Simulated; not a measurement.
# Cd2Mg2, r2SCAN: a self-consistent calculation at fixed positions

Program: an electronic-structure code (development build), plane waves with its own PAW datasets. The cell is strained, with displaced atoms. It was generated, and needn't be a real material.

## Input

Lengths are in Å, energies in eV and positions fractional. Keys for the starting density, mixing and convergence are left out.

```yaml
crystal:
  lattice:
    - [5.018945, 0.007129, -0.002058]
    - [0.004596, 3.224285, -0.009903]
    - [-0.002169, -0.016193, 5.266823]
  atoms:
    - { symbol: Cd, position: [0.259188, 0.010004, 0.17209] }
    - { symbol: Cd, position: [0.748158, 0.997538, 0.821417] }
    - { symbol: Mg, position: [0.253076, 0.51219, 0.693727] }
    - { symbol: Mg, position: [0.757305, 0.516642, 0.31486] }
kpoints:
  mp_grid: { grid: [4, 6, 4], shift: [0.5, 0.0, 0.5] }
magnetization:
  spin_polarized: false
scf:
  occupations: { method: fermi_dirac }
  lower_state_search: "off"
hamiltonian:
  pseudopotentials: { kind: paw }
  xc: r2scan
basis:
  ecutwfc: 500
```

## Result

- Free energy: -20389.6164 eV per cell, -5097.4041 eV per atom (its zero depends on the PAW datasets)
- Energy extrapolated to zero smearing: -20389.6054 eV per cell
- Valence electrons: 60
- k-points at the start of the run: 48
- Spin: not polarised

Electrons near each atom are the smooth valence density's integral over a sphere (radii in Å: Cd 1.40, Mg 1.40). The spheres may overlap, only waves up to 11 Å⁻¹ are summed, and the values aren't ionic charges.

| Atom | Electrons |
|---|---|
| Cd 1 | 18.79 |
| Cd 2 | 18.79 |
| Mg 3 | 8.85 |
| Mg 4 | 8.84 |

Long-wave Fourier components of the smooth valence density, as the integral over the cell of the density times exp(-iG·r), in electrons:

| h k l | d, Å | Re | Im |
|---|---|---|---|
| 0 0 1 | 5.267 | 9.26 | 0.49 |
| 1 0 0 | 5.019 | -0.96 | 0.02 |
| 1 0 -1 | 3.635 | 12.1 | -1.07 |
| 1 0 1 | 3.632 | -13.3 | -0.78 |
| 0 1 0 | 3.224 | 13.7 | 0.66 |
| 0 1 -1 | 2.757 | 17.2 | -0.85 |
| 0 1 1 | 2.742 | 15.7 | -0.64 |
| 1 1 0 | 2.716 | -2.21 | 0.13 |
| 1 -1 0 | 2.709 | 0.12 | 0.00 |
| 0 0 2 | 2.633 | -24.0 | -0.07 |
| 2 0 0 | 2.510 | -36.2 | 1.92 |
| 1 1 -1 | 2.420 | 31.2 | -2.44 |
| 1 -1 1 | 2.414 | -31.8 | -0.79 |
| 1 1 1 | 2.409 | -32.3 | 2.29 |

This state isn't known to be the ground state.
